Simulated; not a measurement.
# Sn2O8Eu2, PBE: a self-consistent calculation at fixed positions

Program: an electronic-structure code (development build), plane waves with its own PAW datasets. The cell is a known structure type with other elements put in, then strained and with its atoms displaced. It was generated, and needn't be a real material.

## Input

Lengths are in Å, energies in eV and positions fractional. Keys for the starting density, mixing and convergence are left out.

```yaml
crystal:
  lattice:
    - [-3.763837, 3.799298, 3.35333]
    - [3.808347, -3.767645, 3.367908]
    - [3.772888, 3.776696, -3.31744]
  atoms:
    - { symbol: Sn, position: [0.514518, 0.490803, 0.000111] }
    - { symbol: Sn, position: [0.245481, 0.739353, 0.496355] }
    - { symbol: O, position: [0.543548, 0.363509, 0.193659] }
    - { symbol: O, position: [0.086526, 0.414254, 0.295875] }
    - { symbol: O, position: [0.156073, 0.341638, 0.80404] }
    - { symbol: O, position: [0.099016, 0.796278, 0.698473] }
    - { symbol: O, position: [0.221595, 0.904211, 0.314429] }
    - { symbol: O, position: [0.652116, 0.463388, 0.80802] }
    - { symbol: O, position: [0.59516, 0.903439, 0.701259] }
    - { symbol: O, position: [0.660895, 0.848579, 0.196221] }
    - { symbol: Eu, position: [0.992057, 0.995421, 0.005081] }
    - { symbol: Eu, position: [0.748064, 0.24522, 0.505876] }
kpoints:
  mp_grid: { grid: [4, 4, 4], shift: [0.5, 0.5, 0.5] }
magnetization:
  spin_polarized: false
scf:
  occupations: { method: fermi_dirac }
  lower_state_search: "off"
hamiltonian:
  pseudopotentials: { kind: paw }
  xc: pbe
basis:
  ecutwfc: 420
```

## Result

- Free energy: -34103.0164 eV per cell, -2841.9180 eV per atom (its zero depends on the PAW datasets)
- Energy extrapolated to zero smearing: -34102.1963 eV per cell
- Valence electrons: 110
- k-points at the start of the run: 32
- Spin: not polarised

Electrons near each atom are the smooth valence density's integral over a sphere (radii in Å: Sn 1.40, O 0.95, Eu 1.40). The spheres may overlap, only waves up to 11 Å⁻¹ are summed, and the values aren't ionic charges.

| Atom | Electrons |
|---|---|
| Sn 1 | 14.69 |
| Sn 2 | 14.44 |
| O 3 | 5.88 |
| O 4 | 5.81 |
| O 5 | 5.65 |
| O 6 | 5.69 |
| O 7 | 5.75 |
| O 8 | 5.85 |
| O 9 | 5.70 |
| O 10 | 5.66 |
| Eu 11 | 14.47 |
| Eu 12 | 14.47 |

Long-wave Fourier components of the smooth valence density, as its integral over the cell times exp(-iG·r), in electrons:

| h k l | d, Å | Re | Im |
|---|---|---|---|
| 0 0 1 | 5.365 | 0.40 | -0.10 |
| 1 -1 0 | 5.353 | -0.04 | -0.88 |
| 0 1 0 | 5.062 | -0.96 | 0.65 |
| 1 0 0 | 5.051 | -0.33 | 1.58 |
| 0 1 -1 | 5.004 | -1.59 | -1.34 |
| 1 0 -1 | 4.996 | -0.17 | 2.88 |
| 1 -1 -1 | 3.790 | 46.4 | -1.41 |
| 1 -1 1 | 3.788 | 46.8 | -1.09 |
| 1 1 -1 | 3.360 | -0.20 | -0.42 |
| 0 1 1 | 3.049 | -3.92 | -4.19 |
| 1 0 1 | 3.046 | -4.56 | 5.51 |
| 1 -2 0 | 3.034 | -4.47 | 6.73 |
| 2 -1 0 | 3.026 | -5.54 | 8.24 |
| 1 -2 1 | 3.020 | -4.68 | -3.53 |

This state isn't known to be the ground state.
